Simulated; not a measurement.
# Cr2Ge2Au2, PBEsol: a self-consistent calculation at fixed positions

Program: an electronic-structure code (development build), plane waves with its own PAW datasets. The cell is a known structure type with other elements put in, at an estimated volume. It was generated, and needn't be a real material.

## Input

Lengths are in Å, energies in eV and positions fractional. Keys for the starting density, mixing and convergence are left out.

```yaml
crystal:
  lattice:
    - [-2.07446291, 3.39551455, 3.53296781]
    - [4.14892682, 0.0, 0.0]
    - [2.07446291, 3.39551455, -3.53296781]
  atoms:
    - { symbol: Cr, position: [0.5913, 0.5913, 0.4087] }
    - { symbol: Cr, position: [0.2201, 0.7201, 0.7799] }
    - { symbol: Ge, position: [0.64643, 0.32323, 0.99997] }
    - { symbol: Ge, position: [3.0e-05, 0.32323, 0.35357] }
    - { symbol: Au, position: [0.2028, 0.0, 0.2028] }
    - { symbol: Au, position: [0.7972, 0.0, 0.7972] }
kpoints:
  mp_grid: { grid: [4, 5, 4], shift: [0.5, 0.5, 0.5] }
magnetization:
  spin_polarized: false
scf:
  occupations: { method: fermi_dirac, width: 0.0402 }
  lower_state_search: "off"
hamiltonian:
  pseudopotentials: { kind: paw }
  xc: pbesol
basis:
  ecutwfc: 420
```

## Result

- Free energy: -41215.3080 eV per cell, -6869.2180 eV per atom (its zero depends on the PAW datasets)
- Energy extrapolated to zero smearing: -41215.2751 eV per cell
- Valence electrons: 94
- k-points at the start of the run: 26
- Spin: not polarised

Electrons near each atom are the smooth valence density's integral over a sphere (radii in Å: Cr 1.40, Ge 1.40, Au 1.40). The spheres may overlap, only waves up to 11 Å⁻¹ are summed, and the values aren't ionic charges.

| Atom | Electrons |
|---|---|
| Cr 1 | 12.91 |
| Cr 2 | 12.95 |
| Ge 3 | 13.39 |
| Ge 4 | 13.39 |
| Au 5 | 18.15 |
| Au 6 | 18.15 |

Long-wave Fourier components of the smooth valence density, as its integral over the cell times exp(-iG·r), in electrons:

| h k l | d, Å | Re | Im |
|---|---|---|---|
| 0 0 1 | 4.896 | 6.08 | -4.24 |
| 1 0 0 | 4.896 | 6.08 | 4.24 |
| 0 1 0 | 3.578 | 6.70 | -3.15 |
| 1 -1 -1 | 3.578 | 6.70 | -3.15 |
| 0 1 1 | 3.541 | -1.59 | 0.00 |
| 1 -1 0 | 3.541 | -1.59 | 0.00 |
| 1 0 -1 | 3.533 | 8.45 | 3.56 |
| 1 0 1 | 3.396 | -13.6 | 0.00 |
| 0 1 -1 | 2.501 | 21.2 | -10.5 |
| 1 1 0 | 2.501 | 21.2 | -10.5 |
| 1 -1 -2 | 2.501 | 21.2 | -10.5 |
| 2 -1 -1 | 2.501 | 21.2 | -10.5 |
| 0 1 2 | 2.463 | -19.4 | -21.4 |
| 2 -1 0 | 2.463 | -19.4 | 21.4 |

This state isn't known to be the ground state.
